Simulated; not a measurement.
# Tl2Cr2S4, PBE: a self-consistent calculation at fixed positions

Program: an electronic-structure code (development build), plane waves with its own PAW datasets. The cell is a known structure type with other elements put in, at an estimated volume. It was generated, and needn't be a real material.

## Input

Lengths are in Å, energies in eV and positions fractional. Keys for the starting density, mixing and convergence are left out.

```yaml
crystal:
  lattice:
    - [0.0, 5.371883, 0.0]
    - [5.896955, -2.685942, 0.0]
    - [2.770054, 2.685942, -6.159319]
  atoms:
    - { symbol: Tl, position: [0.034, 0.709, 0.641] }
    - { symbol: Tl, position: [0.966, 0.291, 0.359] }
    - { symbol: Cr, position: [0.254, 0.0, 0.0] }
    - { symbol: Cr, position: [0.746, 0.0, 0.0] }
    - { symbol: S, position: [0.259, 0.219, 0.701] }
    - { symbol: S, position: [0.741, 0.781, 0.299] }
    - { symbol: S, position: [0.416, 0.74, 0.908] }
    - { symbol: S, position: [0.584, 0.26, 0.092] }
kpoints:
  mp_grid: { grid: [4, 4, 3], shift: [0.5, 0.5, 0.0] }
magnetization:
  spin_polarized: false
scf:
  occupations: { method: fermi_dirac }
  lower_state_search: "off"
hamiltonian:
  pseudopotentials: { kind: paw }
  xc: pbe
basis:
  ecutwfc: 420
```

## Result

- Free energy: -33255.1047 eV per cell, -4156.8881 eV per atom (its zero depends on the PAW datasets)
- Energy extrapolated to zero smearing: -33254.9968 eV per cell
- Valence electrons: 78
- k-points at the start of the run: 24
- Spin: not polarised

Electrons near each atom are the smooth valence density's integral over a sphere (radii in Å: Tl 1.40, Cr 1.40, S 1.32). The spheres may overlap, only waves up to 11 Å⁻¹ are summed, and the values aren't ionic charges.

| Atom | Electrons |
|---|---|
| Tl 1 | 11.13 |
| Tl 2 | 11.13 |
| Cr 3 | 13.55 |
| Cr 4 | 13.55 |
| S 5 | 5.26 |
| S 6 | 5.26 |
| S 7 | 5.31 |
| S 8 | 5.31 |

Long-wave Fourier components of the smooth valence density, as the integral over the cell of the density times exp(-iG·r), in electrons:

| h k l | d, Å | Re | Im |
|---|---|---|---|
| 0 0 1 | 6.159 | 16.6 | 0.00 |
| 0 1 0 | 5.378 | 20.2 | 0.00 |
| 0 1 1 | 5.258 | 14.6 | 0.00 |
| 1 -1 0 | 4.784 | -4.94 | 0.00 |
| 1 0 1 | 4.784 | -4.94 | 0.00 |
| 1 0 0 | 4.223 | 9.95 | 0.00 |
| 1 -1 1 | 4.223 | 9.95 | 0.00 |
| 1 -1 -1 | 3.450 | -9.52 | 0.00 |
| 1 0 2 | 3.450 | -9.52 | 0.00 |
| 0 1 -1 | 3.416 | 31.2 | 0.00 |
| 0 1 2 | 3.324 | 25.0 | 0.00 |
| 1 -2 0 | 3.155 | -3.67 | 0.00 |
| 1 1 1 | 3.155 | -3.67 | 0.00 |
| 0 0 2 | 3.080 | 13.9 | 0.00 |

This state isn't known to be the ground state. Spin polarisation was switched off, and a magnetic state may lie much lower.
